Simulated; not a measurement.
# Se2CuSc, r2SCAN0: a self-consistent calculation at fixed positions

Program: an electronic-structure code (development build), plane waves with its own PAW datasets. The cell is a known structure type with other elements put in, at an estimated volume. It was generated, and needn't be a real material.

## Input

Lengths are in Å, energies in eV and positions fractional. Keys for the starting density, mixing and convergence are left out.

```yaml
crystal:
  lattice:
    - [1.974956, 3.420722, 0.0]
    - [-1.974956, 3.420722, 0.0]
    - [0.0, 0.0, 6.451817]
  atoms:
    - { symbol: Se, position: [0.3333, 0.3334, 0.776] }
    - { symbol: Se, position: [0.6667, 0.6666, 0.2542] }
    - { symbol: Cu, position: [0.3333, 0.3334, 0.4126], spin: 1.0 }
    - { symbol: Sc, position: [0.0, 0.0, 0.0] }
kpoints:
  mp_grid: { grid: [3, 3, 2], shift: [0, 0, 0] }
magnetization:
  spin_polarized: true
scf:
  occupations: { method: methfessel_paxton, width: 0.0295 }
hamiltonian:
  pseudopotentials: { kind: paw }
  xc: r2scan0
basis:
  ecutwfc: 500
```

## Result

The hybrid ran on the mesh above. Its free energy and density were then corrected to a 5×5×3 mesh, by adding the change that an r2SCAN run showed between the two meshes.

- Free energy: -19729.3260 eV per cell, -4932.3315 eV per atom (its zero depends on the PAW datasets)
- Valence electrons: 62
- k-points at the start of the run: 8
- Spin: collinear, with every site's spin moment under 0.01 μB

Electrons near each atom are the smooth valence density's integral over a sphere (radii in Å: Se 1.40, Cu 1.40, Sc 1.40). The spheres may overlap, only waves up to 11 Å⁻¹ are summed, and the values aren't ionic charges.

| Atom | Electrons |
|---|---|
| Se 1 | 15.18 |
| Se 2 | 15.26 |
| Cu 3 | 18.54 |
| Sc 4 | 9.34 |

Long-wave Fourier components of the smooth valence density, as its integral over the cell times exp(-iG·r), in electrons:

| h k l | d, Å | Re | Im |
|---|---|---|---|
| 0 0 1 | 6.452 | -3.86 | -9.40 |
| 0 1 0 | 3.421 | -12.7 | -13.3 |
| 1 0 0 | 3.421 | -12.7 | -13.3 |
| 1 1 0 | 3.421 | -12.7 | 13.3 |
| 0 0 2 | 3.226 | -8.79 | 17.7 |
| 0 1 1 | 3.022 | 23.9 | 13.0 |
| 0 1 -1 | 3.022 | -0.54 | 5.12 |
| 1 0 1 | 3.022 | 23.9 | 13.0 |
| 1 0 -1 | 3.022 | -0.55 | 5.13 |
| 1 1 1 | 3.022 | -0.55 | -5.13 |
| 1 1 -1 | 3.022 | 23.9 | -13.0 |
| 0 1 2 | 2.347 | 22.9 | -12.9 |
| 0 1 -2 | 2.347 | -1.34 | 1.94 |
| 1 0 2 | 2.347 | 22.9 | -12.9 |

This state isn't known to be the ground state.
